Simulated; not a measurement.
# Mn4Zn4Er4, r2SCAN: a self-consistent calculation at fixed positions

Program: an electronic-structure code (development build), plane waves with its own PAW datasets. The cell is a known structure type with other elements put in, then strained and with its atoms displaced. It was generated, and needn't be a real material.

## Input

Lengths are in Å, energies in eV and positions fractional. Keys for the starting density, mixing and convergence are left out.

```yaml
crystal:
  lattice:
    - [6.940244, -0.021005, 0.074443]
    - [-0.012277, 4.001302, 0.033894]
    - [0.086304, 0.067232, 7.875631]
  atoms:
    - { symbol: Mn, position: [0.123777, 0.247071, 0.038586] }
    - { symbol: Mn, position: [0.353522, 0.783955, 0.559422] }
    - { symbol: Mn, position: [0.61127, 0.309122, 0.436023] }
    - { symbol: Mn, position: [0.816367, 0.734648, 0.94783] }
    - { symbol: Zn, position: [0.265647, 0.275721, 0.360747] }
    - { symbol: Zn, position: [0.25546, 0.764702, 0.879399] }
    - { symbol: Zn, position: [0.812554, 0.292959, 0.125274] }
    - { symbol: Zn, position: [0.700142, 0.798581, 0.616707] }
    - { symbol: Er, position: [0.97837, 0.247162, 0.655795] }
    - { symbol: Er, position: [0.481785, 0.771905, 0.159444] }
    - { symbol: Er, position: [0.508041, 0.232473, 0.803238] }
    - { symbol: Er, position: [0.984194, 0.783369, 0.385949] }
kpoints:
  mp_grid: { grid: [3, 5, 3], shift: [0.0, 0.0, 0.0] }
magnetization:
  spin_polarized: false
scf:
  occupations: { method: fermi_dirac }
hamiltonian:
  pseudopotentials: { kind: paw }
  xc: r2scan
basis:
  ecutwfc: 500
```

## Result

- Free energy: -77297.3067 eV per cell, -6441.4422 eV per atom (its zero depends on the PAW datasets)
- Energy extrapolated to zero smearing: -77296.4204 eV per cell
- Valence electrons: 196
- k-points at the start of the run: 23
- Spin: not polarised

Electrons near each atom are the smooth valence density's integral over a sphere (radii in Å: Mn 1.40, Zn 1.40, Er 1.40). The spheres may overlap, only waves up to 11 Å⁻¹ are summed, and the values aren't ionic charges.

| Atom | Electrons |
|---|---|
| Mn 1 | 14.38 |
| Mn 2 | 14.46 |
| Mn 3 | 14.43 |
| Mn 4 | 14.37 |
| Zn 5 | 11.57 |
| Zn 6 | 11.58 |
| Zn 7 | 11.68 |
| Zn 8 | 11.79 |
| Er 9 | 20.11 |
| Er 10 | 20.03 |
| Er 11 | 20.13 |
| Er 12 | 20.14 |

Long-wave Fourier components of the smooth valence density, as its integral over the cell times exp(-iG·r), in electrons:

| h k l | d, Å | Re | Im |
|---|---|---|---|
| 0 0 1 | 7.873 | -7.61 | 5.07 |
| 1 0 0 | 6.939 | -4.30 | 2.92 |
| 1 0 1 | 5.263 | -7.27 | -3.66 |
| 1 0 -1 | 5.150 | -0.88 | 2.07 |
| 0 1 0 | 4.001 | 4.94 | 0.09 |
| 0 0 2 | 3.937 | 12.8 | -1.70 |
| 0 1 1 | 3.592 | 9.44 | 4.60 |
| 0 1 -1 | 3.542 | -14.2 | -6.06 |
| 1 -1 0 | 3.476 | -1.09 | 3.23 |
| 2 0 0 | 3.470 | 21.4 | 9.74 |
| 1 0 2 | 3.457 | 26.9 | 2.23 |
| 1 1 0 | 3.456 | -0.08 | -12.3 |
| 1 0 -2 | 3.393 | 2.65 | 0.09 |
| 2 0 1 | 3.201 | -13.6 | 1.78 |

This state isn't known to be the ground state.
